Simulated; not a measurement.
# Ba2CuWO6, HSE06: a self-consistent calculation at fixed positions

Program: an electronic-structure code (development build), plane waves with its own PAW datasets. The cell is strained, with displaced atoms. It was generated, and needn't be a real material.

## Input

Lengths are in Å, energies in eV and positions fractional. Keys for the starting density, mixing and convergence are left out.

```yaml
crystal:
  lattice:
    - [0.083942, 5.422001, -0.250256]
    - [5.733085, 0.083942, -0.012574]
    - [2.918272, 2.947185, -4.643703]
  atoms:
    - { symbol: Ba, position: [0.708663, 0.237131, 0.556801] }
    - { symbol: Ba, position: [0.232854, 0.75504, 0.507454] }
    - { symbol: Cu, position: [0.040314, 0.042967, 0.99988] }
    - { symbol: W, position: [0.486898, 0.47266, 0.000561] }
    - { symbol: O, position: [0.215339, 0.240924, 0.997373] }
    - { symbol: O, position: [0.276738, 0.772456, 0.978478] }
    - { symbol: O, position: [0.772168, 0.736499, 0.029905] }
    - { symbol: O, position: [0.714871, 0.217106, 0.023175] }
    - { symbol: O, position: [0.250827, 0.240912, 0.454374] }
    - { symbol: O, position: [0.758633, 0.709968, 0.520044] }
kpoints:
  mp_grid: { grid: [3, 2, 2], shift: [0, 0, 0] }
magnetization:
  spin_polarized: false
scf:
  occupations: { method: methfessel_paxton, width: 0.0174 }
hamiltonian:
  pseudopotentials: { kind: paw }
  xc: hse06
basis:
  ecutwfc: 420
```

## Result

The hybrid ran on the mesh above. Its free energy and density were then corrected to a 4×4×4 mesh, by adding the change that a PBE run showed between the two meshes.

- Free energy: -32323.1954 eV per cell, -3232.3195 eV per atom (its zero depends on the PAW datasets)
- Valence electrons: 89
- k-points at the start of the run: 8
- Spin: not polarised

Electrons near each atom are the smooth valence density's integral over a sphere (radii in Å: Ba 1.40, Cu 1.40, W 1.40, O 0.95). The spheres may overlap, only waves up to 11 Å⁻¹ are summed, and the values aren't ionic charges.

| Atom | Electrons |
|---|---|
| Ba 1 | 7.43 |
| Ba 2 | 7.40 |
| Cu 3 | 20.27 |
| W 4 | 12.52 |
| O 5 | 6.08 |
| O 6 | 5.68 |
| O 7 | 5.55 |
| O 8 | 5.75 |
| O 9 | 5.67 |
| O 10 | 5.65 |

Long-wave Fourier components of the smooth valence density, as its integral over the cell times exp(-iG·r), in electrons:

| h k l | d, Å | Re | Im |
|---|---|---|---|
| 0 1 1 | 4.839 | 7.46 | -6.54 |
| 0 1 0 | 4.829 | 7.42 | -6.16 |
| 1 0 1 | 4.826 | 4.95 | -5.20 |
| 0 0 1 | 4.498 | 25.7 | 0.51 |
| 1 0 0 | 4.461 | 5.40 | -4.99 |
| 1 1 1 | 3.992 | 22.3 | -3.37 |
| 1 -1 0 | 3.875 | 24.6 | -4.31 |
| 1 1 2 | 3.091 | 18.8 | -8.40 |
| 1 -1 1 | 3.030 | 19.5 | -0.74 |
| 1 1 0 | 2.891 | 15.7 | -5.71 |
| 0 2 1 | 2.865 | 15.5 | -3.67 |
| 1 -1 -1 | 2.849 | 18.1 | 4.57 |
| 1 0 2 | 2.727 | 15.8 | -4.13 |
| 2 0 1 | 2.702 | 16.2 | -4.96 |

This state isn't known to be the ground state.
